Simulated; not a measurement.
# Cr3CoB4, r2SCAN: a self-consistent calculation at fixed positions

Program: an electronic-structure code (development build), plane waves with its own PAW datasets. The cell is a known structure type with other elements put in, then strained and with its atoms displaced. It was generated, and needn't be a real material.

## Input

Lengths are in Å, energies in eV and positions fractional. Keys for the starting density, mixing and convergence are left out.

```yaml
crystal:
  lattice:
    - [2.963106, 0.034788, 0.030058]
    - [0.035049, 2.989241, -0.017464]
    - [0.081907, -0.047234, 8.111952]
  atoms:
    - { symbol: Cr, position: [0.499276, 0.018576, 0.993118] }
    - { symbol: Cr, position: [0.012294, 0.012947, 0.296666] }
    - { symbol: Cr, position: [0.04446, 0.937318, 0.689889] }
    - { symbol: Co, position: [0.586073, 0.506775, 0.51295] }
    - { symbol: B, position: [0.93795, 0.486706, 0.098755] }
    - { symbol: B, position: [0.997264, 0.557825, 0.886876] }
    - { symbol: B, position: [0.533401, 0.46576, 0.239414] }
    - { symbol: B, position: [0.519525, 0.462073, 0.762799] }
kpoints:
  mp_grid: { grid: [6, 6, 3], shift: [0.5, 0.0, 0.0] }
magnetization:
  spin_polarized: false
scf:
  occupations: { method: fermi_dirac, width: 0.1169 }
  lower_state_search: "off"
hamiltonian:
  pseudopotentials: { kind: paw }
  xc: r2scan
basis:
  ecutwfc: 500
```

## Result

- Free energy: -15906.1056 eV per cell, -1988.2632 eV per atom (its zero depends on the PAW datasets)
- Energy extrapolated to zero smearing: -15905.9258 eV per cell
- Valence electrons: 71
- k-points at the start of the run: 54
- Spin: not polarised

Electrons near each atom are the smooth valence density's integral over a sphere (radii in Å: Cr 1.40, Co 1.39, B 1.15). The spheres may overlap, only waves up to 11 Å⁻¹ are summed, and the values aren't ionic charges.

| Atom | Electrons |
|---|---|
| Cr 1 | 14.04 |
| Cr 2 | 13.97 |
| Cr 3 | 14.12 |
| Co 4 | 16.99 |
| B 5 | 3.48 |
| B 6 | 3.53 |
| B 7 | 3.34 |
| B 8 | 3.37 |

Long-wave Fourier components of the smooth valence density, as its integral over the cell times exp(-iG·r), in electrons:

| h k l | d, Å | Re | Im |
|---|---|---|---|
| 0 0 1 | 8.110 | -7.10 | 1.71 |
| 0 0 2 | 4.055 | 4.86 | -2.70 |
| 0 1 0 | 2.989 | 9.35 | 2.05 |
| 1 0 0 | 2.962 | -1.89 | 4.21 |
| 0 1 -1 | 2.815 | 17.7 | -0.91 |
| 1 0 1 | 2.801 | -1.00 | -6.38 |
| 0 1 1 | 2.793 | 9.03 | -3.92 |
| 1 0 -1 | 2.764 | -4.02 | -3.05 |
| 0 0 3 | 2.703 | 10.2 | 5.79 |
| 0 1 -2 | 2.420 | -15.8 | -3.56 |
| 1 0 2 | 2.416 | -27.0 | 7.61 |
| 0 1 2 | 2.392 | -11.4 | 0.12 |
| 1 0 -2 | 2.369 | -26.9 | 7.30 |
| 1 1 0 | 2.129 | 15.3 | -5.04 |

This state isn't known to be the ground state.
